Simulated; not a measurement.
# Lu4S7Mg2, PBE: a self-consistent calculation at fixed positions

Program: an electronic-structure code (development build), plane waves with its own PAW datasets. The cell is a crystal's, with a point defect. It was generated, and needn't be a real material.

## Input

Lengths are in Å, energies in eV and positions fractional. Keys for the starting density, mixing and convergence are left out.

```yaml
crystal:
  lattice:
    - [0.067065, 5.415773, 5.402495]
    - [5.437276, 0.047012, 5.422548]
    - [5.459456, 5.458006, 0.024831]
  atoms:
    - { symbol: Lu, position: [0.627134, 0.627548, 0.615354] }
    - { symbol: Lu, position: [0.13195, 0.628843, 0.637206] }
    - { symbol: Lu, position: [0.629019, 0.625401, 0.145842] }
    - { symbol: Lu, position: [0.635647, 0.077406, 0.652025] }
    - { symbol: S, position: [0.373957, 0.3605, 0.37418] }
    - { symbol: S, position: [0.369153, 0.369523, 0.882841] }
    - { symbol: S, position: [0.886731, 0.370664, 0.8704] }
    - { symbol: S, position: [0.882511, 0.352796, 0.393034] }
    - { symbol: S, position: [0.890143, 0.878722, 0.869018] }
    - { symbol: S, position: [0.361587, 0.867915, 0.372197] }
    - { symbol: S, position: [0.912726, 0.858299, 0.379913] }
    - { symbol: Mg, position: [0.005445, 0.003306, 0.004224] }
    - { symbol: Mg, position: [0.273095, 0.21519, 0.265373] }
kpoints:
  mp_grid: { grid: [3, 3, 3], shift: [0.5, 0.5, 0.5] }
magnetization:
  spin_polarized: false
scf:
  occupations: { method: fermi_dirac }
  lower_state_search: "off"
hamiltonian:
  pseudopotentials: { kind: paw }
  xc: pbe
basis:
  ecutwfc: 420
```

## Result

- Free energy: -69111.5603 eV per cell, -5316.2739 eV per atom (its zero depends on the PAW datasets)
- Energy extrapolated to zero smearing: -69111.5329 eV per cell
- Valence electrons: 162
- k-points at the start of the run: 14
- Spin: not polarised

Electrons near each atom are the smooth valence density's integral over a sphere (radii in Å: Lu 1.40, S 1.32, Mg 1.40). The spheres may overlap, only waves up to 11 Å⁻¹ are summed, and the values aren't ionic charges.

| Atom | Electrons |
|---|---|
| Lu 1 | 22.75 |
| Lu 2 | 22.96 |
| Lu 3 | 22.79 |
| Lu 4 | 22.78 |
| S 5 | 5.40 |
| S 6 | 5.43 |
| S 7 | 5.42 |
| S 8 | 5.41 |
| S 9 | 5.50 |
| S 10 | 5.60 |
| S 11 | 5.47 |
| Mg 12 | 9.13 |
| Mg 13 | 9.45 |

Long-wave Fourier components of the smooth valence density, as its integral over the cell times exp(-iG·r), in electrons:

| h k l | d, Å | Re | Im |
|---|---|---|---|
| 1 1 1 | 6.300 | -30.5 | -15.9 |
| 0 0 1 | 6.261 | -26.6 | 20.2 |
| 0 1 0 | 6.227 | -19.2 | 24.5 |
| 1 0 0 | 6.196 | -17.4 | 24.8 |
| 0 1 1 | 5.414 | -0.97 | -6.36 |
| 1 0 1 | 5.413 | -0.11 | 6.66 |
| 1 1 0 | 5.400 | -3.59 | 3.00 |
| 1 1 2 | 3.860 | 12.1 | -3.64 |
| 1 2 1 | 3.839 | 12.6 | -13.5 |
| 2 1 1 | 3.824 | 18.7 | -2.72 |
| 0 1 -1 | 3.821 | 13.6 | -9.12 |
| 1 0 -1 | 3.808 | 19.1 | -2.94 |
| 1 -1 0 | 3.797 | 19.6 | 3.25 |
| 1 2 2 | 3.287 | 32.4 | -31.3 |

This state isn't known to be the ground state.
